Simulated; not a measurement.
# ZrO3Co, HSE06: a self-consistent calculation at fixed positions

Program: an electronic-structure code (development build), plane waves with its own PAW datasets. The cell is a known structure type with other elements put in, then strained and with its atoms displaced. It was generated, and needn't be a real material.

## Input

Lengths are in Å, energies in eV and positions fractional. Keys for the starting density, mixing and convergence are left out.

```yaml
crystal:
  lattice:
    - [3.543561, 0.045117, -0.012584]
    - [0.045117, 3.594217, 0.009159]
    - [-0.012584, 0.009159, 3.655328]
  atoms:
    - { symbol: Zr, position: [0.98571, 0.02488, 0.059613] }
    - { symbol: O, position: [0.514327, 0.52497, 0.007205] }
    - { symbol: O, position: [0.055762, 0.503239, 0.531594] }
    - { symbol: O, position: [0.507942, 0.002916, 0.488714] }
    - { symbol: Co, position: [0.500487, 0.472778, 0.512024], spin: 3.0 }
kpoints:
  mp_grid: { grid: [3, 3, 3], shift: [0, 0, 0] }
magnetization:
  spin_polarized: true
scf:
  occupations: { method: fermi_dirac }
hamiltonian:
  pseudopotentials: { kind: paw }
  xc: hse06
basis:
  ecutwfc: 420
```

## Result

The hybrid ran on the mesh above. Its free energy and density were then corrected to a 5×5×5 mesh, by adding the change that a PBE run showed between the two meshes.

- Free energy: -11011.4621 eV per cell, -2202.2924 eV per atom (its zero depends on the PAW datasets)
- Valence electrons: 47
- k-points at the start of the run: 14
- Spin: collinear
- Total spin moment of the cell: about 0.5 μB

Electrons near each atom are the smooth valence density's integral over a sphere (radii in Å: Zr 1.40, O 0.95, Co 1.39). The spheres may overlap, only waves up to 11 Å⁻¹ are summed, and the values aren't ionic charges. The spin moments are the program's own, from other spheres that don't overlap.

| Atom | Electrons | Spin moment, μB |
|---|---|---|
| Zr 1 | 9.68 | -0.09 |
| O 2 | 5.81 | -0.01 |
| O 3 | 5.97 | -0.01 |
| O 4 | 5.89 | -0.01 |
| Co 5 | 19.82 | 0.53 |

Long-wave Fourier components of the smooth valence density, as its integral over the cell times exp(-iG·r), in electrons:

| h k l | d, Å | Re | Im |
|---|---|---|---|
| 0 0 1 | 3.655 | -11.9 | -1.19 |
| 0 1 0 | 3.593 | -11.4 | -2.61 |
| 1 0 0 | 3.543 | -11.9 | -0.31 |
| 0 1 1 | 2.569 | 11.5 | -1.62 |
| 0 1 -1 | 2.556 | 11.7 | 5.38 |
| 1 1 0 | 2.555 | 12.2 | 2.38 |
| 1 0 -1 | 2.553 | 11.7 | 3.27 |
| 1 0 1 | 2.535 | 12.5 | 0.50 |
| 1 -1 0 | 2.491 | 11.8 | 0.81 |
| 1 1 -1 | 2.096 | 3.13 | -3.07 |
| 1 1 1 | 2.093 | 2.19 | -5.09 |
| 1 -1 -1 | 2.067 | 2.34 | 2.53 |
| 1 -1 1 | 2.050 | 2.73 | 0.61 |
| 0 0 2 | 1.828 | 18.4 | -4.00 |

This state isn't known to be the ground state. A hybrid can settle in a wrong state on a partly filled d or f shell, so these values are doubtful.
